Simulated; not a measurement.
# Ti2Er2Ge2, r2SCAN: a self-consistent calculation at fixed positions

Program: an electronic-structure code (development build), plane waves with its own PAW datasets. The cell is a known structure type with other elements put in, then strained and with its atoms displaced. It was generated, and needn't be a real material.

## Input

Lengths are in Å, energies in eV and positions fractional. Keys for the starting density, mixing and convergence are left out.

```yaml
crystal:
  lattice:
    - [2.107513, 3.591195, -0.035729]
    - [-2.18086, 3.633542, -0.019917]
    - [-0.026415, -0.053669, 7.204981]
  atoms:
    - { symbol: Ti, position: [0.32277, 0.330443, 0.709007] }
    - { symbol: Ti, position: [0.692222, 0.651045, 0.223037] }
    - { symbol: Er, position: [0.002717, 0.991584, 0.991839] }
    - { symbol: Er, position: [0.003813, 0.993987, 0.497141] }
    - { symbol: Ge, position: [0.328788, 0.348947, 0.270156] }
    - { symbol: Ge, position: [0.670849, 0.658417, 0.775792] }
kpoints:
  mp_grid: { grid: [5, 5, 3], shift: [0.5, 0.0, 0.5] }
magnetization:
  spin_polarized: false
scf:
  occupations: { method: gaussian, width: 0.0303 }
  lower_state_search: standard
hamiltonian:
  pseudopotentials: { kind: paw }
  xc: r2scan
basis:
  ecutwfc: 500
```

## Result

- Free energy: -37808.9115 eV per cell, -6301.4852 eV per atom (its zero depends on the PAW datasets)
- Energy extrapolated to zero smearing: -37808.9061 eV per cell
- Valence electrons: 96
- k-points at the start of the run: 38
- Spin: not polarised

Electrons near each atom are the smooth valence density's integral over a sphere (radii in Å: Ti 1.40, Er 1.40, Ge 1.40). The spheres may overlap, only waves up to 11 Å⁻¹ are summed, and the values aren't ionic charges.

| Atom | Electrons |
|---|---|
| Ti 1 | 11.12 |
| Ti 2 | 11.12 |
| Er 3 | 20.17 |
| Er 4 | 20.21 |
| Ge 5 | 13.47 |
| Ge 6 | 13.44 |

Long-wave Fourier components of the smooth valence density, as its integral over the cell times exp(-iG·r), in electrons:

| h k l | d, Å | Re | Im |
|---|---|---|---|
| 0 0 1 | 7.204 | -0.50 | 0.41 |
| 0 1 0 | 3.720 | 11.6 | 1.25 |
| 1 0 0 | 3.655 | 15.7 | -0.36 |
| 1 1 0 | 3.611 | 13.2 | 0.92 |
| 0 0 2 | 3.602 | -3.45 | 1.55 |
| 0 1 -1 | 3.307 | 3.98 | 3.70 |
| 0 1 1 | 3.304 | -3.95 | 7.26 |
| 1 0 -1 | 3.278 | 4.10 | 5.77 |
| 1 1 -1 | 3.248 | -5.26 | -5.01 |
| 1 0 1 | 3.241 | -3.67 | 5.54 |
| 1 1 1 | 3.209 | 5.57 | -4.81 |
| 0 1 -2 | 2.589 | 43.6 | -0.66 |
| 0 1 2 | 2.586 | 40.1 | 2.82 |
| 1 0 -2 | 2.584 | 40.0 | -2.55 |

This state isn't known to be the ground state.
